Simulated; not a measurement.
# Os2B4, PBE: a self-consistent calculation at fixed positions

Program: an electronic-structure code (development build), plane waves with its own PAW datasets. The cell is strained, with displaced atoms. It was generated, and needn't be a real material.

## Input

Lengths are in Å, energies in eV and positions fractional. Keys for the starting density, mixing and convergence are left out.

```yaml
crystal:
  lattice:
    - [4.621346, 0.074163, 0.019027]
    - [0.045473, 2.883496, -0.00918]
    - [0.016557, -0.013029, 4.125595]
  atoms:
    - { symbol: Os, position: [0.003719, 0.014588, 0.155068] }
    - { symbol: Os, position: [0.504645, 0.510164, 0.833403] }
    - { symbol: B, position: [0.806985, 0.011866, 0.630588] }
    - { symbol: B, position: [0.191027, 0.019562, 0.611437] }
    - { symbol: B, position: [0.300307, 0.496264, 0.3405] }
    - { symbol: B, position: [0.69239, 0.524394, 0.387783] }
kpoints:
  mp_grid: { grid: [4, 6, 4], shift: [0.5, 0.5, 0.5] }
magnetization:
  spin_polarized: false
scf:
  occupations: { method: fermi_dirac }
  lower_state_search: "off"
hamiltonian:
  pseudopotentials: { kind: paw }
  xc: pbe
basis:
  ecutwfc: 420
```

## Result

- Free energy: -23393.6052 eV per cell, -3898.9342 eV per atom (its zero depends on the PAW datasets)
- Energy extrapolated to zero smearing: -23393.5842 eV per cell
- Valence electrons: 44
- k-points at the start of the run: 48
- Spin: not polarised

Electrons near each atom are the smooth valence density's integral over a sphere (radii in Å: Os 1.40, B 1.15). The spheres may overlap, only waves up to 11 Å⁻¹ are summed, and the values aren't ionic charges.

| Atom | Electrons |
|---|---|
| Os 1 | 15.44 |
| Os 2 | 15.41 |
| B 3 | 3.53 |
| B 4 | 3.42 |
| B 5 | 3.45 |
| B 6 | 3.48 |

Long-wave Fourier components of the smooth valence density, as the integral over the cell of the density times exp(-iG·r), in electrons:

| h k l | d, Å | Re | Im |
|---|---|---|---|
| 1 0 0 | 4.620 | 0.10 | 0.05 |
| 0 0 1 | 4.125 | 6.88 | 0.22 |
| 1 0 1 | 3.090 | -0.40 | -14.6 |
| 1 0 -1 | 3.064 | 1.30 | 14.1 |
| 0 1 0 | 2.882 | -0.01 | -0.34 |
| 1 1 0 | 2.481 | 15.5 | -1.58 |
| 1 -1 0 | 2.411 | 15.3 | 0.86 |
| 0 1 -1 | 2.370 | 0.97 | 8.91 |
| 0 1 1 | 2.356 | -0.43 | -9.03 |
| 2 0 0 | 2.310 | 10.5 | -0.80 |
| 1 1 -1 | 2.127 | 5.38 | -0.68 |
| 1 1 1 | 2.125 | 5.37 | -0.10 |
| 1 -1 1 | 2.091 | 5.25 | 0.57 |
| 1 -1 -1 | 2.073 | 4.77 | 0.25 |

This state isn't known to be the ground state.
